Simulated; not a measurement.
# Dy4Ge4Al2, PBE: a self-consistent calculation at fixed positions

Program: an electronic-structure code (development build), plane waves with its own PAW datasets. The cell matches entry 2208444 of the Crystallography Open Database, at 1.046 times its volume per atom.

## Input

Lengths are in Å, energies in eV and positions fractional. Keys for the starting density, mixing and convergence are left out.

```yaml
crystal:
  lattice:
    - [7.125192, 0.0, 0.0]
    - [0.0, 7.125192, 0.0]
    - [0.0, 0.0, 4.355919]
  atoms:
    - { symbol: Dy, position: [0.17662, 0.67662, 0.5] }
    - { symbol: Dy, position: [0.32338, 0.17662, 0.5] }
    - { symbol: Dy, position: [0.82338, 0.32338, 0.5] }
    - { symbol: Dy, position: [0.67662, 0.82338, 0.5] }
    - { symbol: Ge, position: [0.6275, 0.1275, 0.0] }
    - { symbol: Ge, position: [0.8725, 0.6275, 0.0] }
    - { symbol: Ge, position: [0.3725, 0.8725, 0.0] }
    - { symbol: Ge, position: [0.1275, 0.3725, 0.0] }
    - { symbol: Al, position: [0.0, 0.0, 0.0] }
    - { symbol: Al, position: [0.5, 0.5, 0.0] }
kpoints:
  mp_grid: { grid: [3, 3, 4], shift: [0.5, 0.5, 0.0] }
magnetization:
  spin_polarized: false
scf:
  occupations: { method: fermi_dirac }
  lower_state_search: "off"
hamiltonian:
  pseudopotentials: { kind: paw }
  xc: pbe
basis:
  ecutwfc: 420
```

## Result

- Free energy: -60669.2123 eV per cell, -6066.9212 eV per atom (its zero depends on the PAW datasets)
- Energy extrapolated to zero smearing: -60667.6857 eV per cell
- Valence electrons: 142
- k-points at the start of the run: 9
- Spin: not polarised

Electrons near each atom are the smooth valence density's integral over a sphere (radii in Å: Dy 1.40, Ge 1.40, Al 1.40). The spheres may overlap, only waves up to 11 Å⁻¹ are summed, and the values aren't ionic charges.

| Atom | Electrons |
|---|---|
| Dy 1 | 17.92 |
| Dy 2 | 17.92 |
| Dy 3 | 17.92 |
| Dy 4 | 17.92 |
| Ge 5 | 13.07 |
| Ge 6 | 13.07 |
| Ge 7 | 13.07 |
| Ge 8 | 13.07 |
| Al 9 | 1.83 |
| Al 10 | 1.83 |

Long-wave Fourier components of the smooth valence density, as the integral over the cell of the density times exp(-iG·r), in electrons:

| h k l | d, Å | Re | Im |
|---|---|---|---|
| 1 1 0 | 5.038 | -33.1 | 0.00 |
| 1 -1 0 | 5.038 | -33.1 | 0.00 |
| 0 0 1 | 4.356 | -13.8 | 0.00 |
| 0 2 0 | 3.563 | -33.7 | 0.00 |
| 2 0 0 | 3.563 | -33.7 | 0.00 |
| 1 1 1 | 3.295 | -7.70 | 0.00 |
| 1 1 -1 | 3.295 | -7.70 | 0.00 |
| 1 -1 1 | 3.295 | -7.70 | 0.00 |
| 1 -1 -1 | 3.295 | -7.70 | 0.00 |
| 1 2 0 | 3.187 | -8.68 | 0.00 |
| 1 -2 0 | 3.187 | 8.68 | 0.00 |
| 2 1 0 | 3.187 | 8.68 | 0.00 |
| 2 -1 0 | 3.187 | -8.68 | 0.00 |
| 0 2 1 | 2.758 | 28.0 | 0.00 |

This state isn't known to be the ground state. Spin polarisation was switched off, and a magnetic state may lie much lower.
